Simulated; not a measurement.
# Sb6Os2, r2SCAN: a self-consistent calculation at fixed positions

Program: an electronic-structure code (development build), plane waves with its own PAW datasets. The cell is a known structure type with other elements put in, at an estimated volume. It was generated, and needn't be a real material.

## Input

Lengths are in Å, energies in eV and positions fractional. Keys for the starting density, mixing and convergence are left out.

```yaml
crystal:
  lattice:
    - [7.184704, 0.0, 0.0]
    - [-3.592352, 6.222137, 0.0]
    - [0.0, 0.0, 4.101374]
  atoms:
    - { symbol: Sb, position: [0.3877, 0.3019, 0.25] }
    - { symbol: Sb, position: [0.0858, 0.3877, 0.75] }
    - { symbol: Sb, position: [0.6981, 0.0858, 0.25] }
    - { symbol: Sb, position: [0.6123, 0.6981, 0.75] }
    - { symbol: Sb, position: [0.9142, 0.6123, 0.25] }
    - { symbol: Sb, position: [0.3019, 0.9142, 0.75] }
    - { symbol: Os, position: [0.3333, 0.6667, 0.25] }
    - { symbol: Os, position: [0.6666, 0.3333, 0.75] }
kpoints:
  mp_grid: { grid: [3, 3, 5], shift: [0.0, 0.0, 0.5] }
magnetization:
  spin_polarized: false
scf:
  occupations: { method: cold, width: 0.2934 }
  lower_state_search: "off"
hamiltonian:
  pseudopotentials: { kind: paw }
  xc: r2scan
basis:
  ecutwfc: 500
```

## Result

- Free energy: -61788.0414 eV per cell, -7723.5052 eV per atom (its zero depends on the PAW datasets)
- Energy extrapolated to zero smearing: -61788.0609 eV per cell
- Valence electrons: 122
- k-points at the start of the run: 15
- Spin: not polarised

Electrons near each atom are the smooth valence density's integral over a sphere (radii in Å: Sb 1.40, Os 1.40). The spheres may overlap, only waves up to 11 Å⁻¹ are summed, and the values aren't ionic charges.

| Atom | Electrons |
|---|---|
| Sb 1 | 13.14 |
| Sb 2 | 13.14 |
| Sb 3 | 13.14 |
| Sb 4 | 13.14 |
| Sb 5 | 13.14 |
| Sb 6 | 13.14 |
| Os 7 | 14.98 |
| Os 8 | 14.98 |

Long-wave Fourier components of the smooth valence density, as its integral over the cell times exp(-iG·r), in electrons:

| h k l | d, Å | Re | Im |
|---|---|---|---|
| 0 1 0 | 6.222 | -19.6 | 0.00 |
| 1 0 0 | 6.222 | -19.6 | 0.00 |
| 1 -1 0 | 6.222 | -19.6 | 0.00 |
| 1 1 0 | 3.592 | -1.60 | 0.01 |
| 1 -2 0 | 3.592 | -1.60 | 0.01 |
| 2 -1 0 | 3.592 | -1.60 | 0.01 |
| 0 1 1 | 3.424 | 2.05 | 0.00 |
| 0 1 -1 | 3.424 | -2.05 | 0.00 |
| 1 0 1 | 3.424 | -2.05 | -0.01 |
| 1 0 -1 | 3.424 | 2.05 | 0.01 |
| 1 -1 1 | 3.424 | 2.05 | 0.01 |
| 1 -1 -1 | 3.424 | -2.05 | -0.01 |
| 0 2 0 | 3.111 | -12.5 | 0.00 |
| 2 0 0 | 3.111 | -12.5 | -0.01 |

This state isn't known to be the ground state.
